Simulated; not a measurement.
# Yb2Se2H2, PBE: a self-consistent calculation at fixed positions

Program: an electronic-structure code (development build), plane waves with its own PAW datasets. The cell is a known structure type with other elements put in, at an estimated volume. It was generated, and needn't be a real material.

## Input

Lengths are in Å, energies in eV and positions fractional. Keys for the starting density, mixing and convergence are left out.

```yaml
crystal:
  lattice:
    - [-7.02794438, 0.0, 0.0]
    - [0.0, -3.20664593, 3.14750554]
    - [0.0, 3.20664593, 3.14750554]
  atoms:
    - { symbol: Yb, position: [0.5, 0.50166, 0.50166], spin: 1.0 }
    - { symbol: Yb, position: [0.0, 0.50166, 0.50166], spin: 1.0 }
    - { symbol: Se, position: [0.25, 0.47534, 0.99876] }
    - { symbol: Se, position: [0.75, 0.99876, 0.47534] }
    - { symbol: H, position: [0.75, 0.98349, 0.13309] }
    - { symbol: H, position: [0.25, 0.13309, 0.98349] }
kpoints:
  mp_grid: { grid: [3, 4, 4], shift: [0.5, 0.5, 0.5] }
magnetization:
  spin_polarized: true
scf:
  occupations: { method: fermi_dirac, width: 0.014 }
hamiltonian:
  pseudopotentials: { kind: paw }
  xc: pbe
basis:
  ecutwfc: 420
```

## Result

- Free energy: -38561.8791 eV per cell, -6426.9798 eV per atom (its zero depends on the PAW datasets)
- Energy extrapolated to zero smearing: -38561.8777 eV per cell
- Valence electrons: 82
- k-points at the start of the run: 12
- Spin: collinear
- Total spin moment of the cell: about 1.0 μB

Electrons near each atom are the smooth valence density's integral over a sphere (radii in Å: Yb 1.40, Se 1.40, H 0.66). The spheres may overlap, only waves up to 11 Å⁻¹ are summed, and the values aren't ionic charges. The spin moments are the program's own, from other spheres that don't overlap.

| Atom | Electrons | Spin moment, μB |
|---|---|---|
| Yb 1 | 22.08 | 0.10 |
| Yb 2 | 22.08 | 0.10 |
| Se 3 | 15.27 | 0.01 |
| Se 4 | 15.27 | 0.01 |
| H 5 | 0.65 | 0.01 |
| H 6 | 0.65 | 0.01 |

Long-wave Fourier components of the smooth valence density, as its integral over the cell times exp(-iG·r), in electrons:

| h k l | d, Å | Re | Im |
|---|---|---|---|
| 0 0 1 | 4.492 | -38.0 | -2.01 |
| 0 1 0 | 4.492 | -38.0 | -2.01 |
| 1 0 1 | 3.785 | 2.61 | -24.8 |
| 1 0 -1 | 3.785 | -2.61 | -24.8 |
| 1 1 0 | 3.785 | -2.61 | 24.8 |
| 1 -1 0 | 3.785 | 2.61 | 24.8 |
| 2 0 0 | 3.514 | 10.3 | 0.00 |
| 0 1 -1 | 3.207 | 12.5 | 0.00 |
| 0 1 1 | 3.147 | 12.7 | -5.26 |
| 1 1 -1 | 2.917 | -4.17 | 0.00 |
| 1 -1 1 | 2.917 | 4.17 | 0.00 |
| 2 0 1 | 2.768 | -32.4 | 2.22 |
| 2 0 -1 | 2.768 | -32.4 | -2.22 |
| 2 1 0 | 2.768 | -32.4 | 2.22 |

This state isn't known to be the ground state.
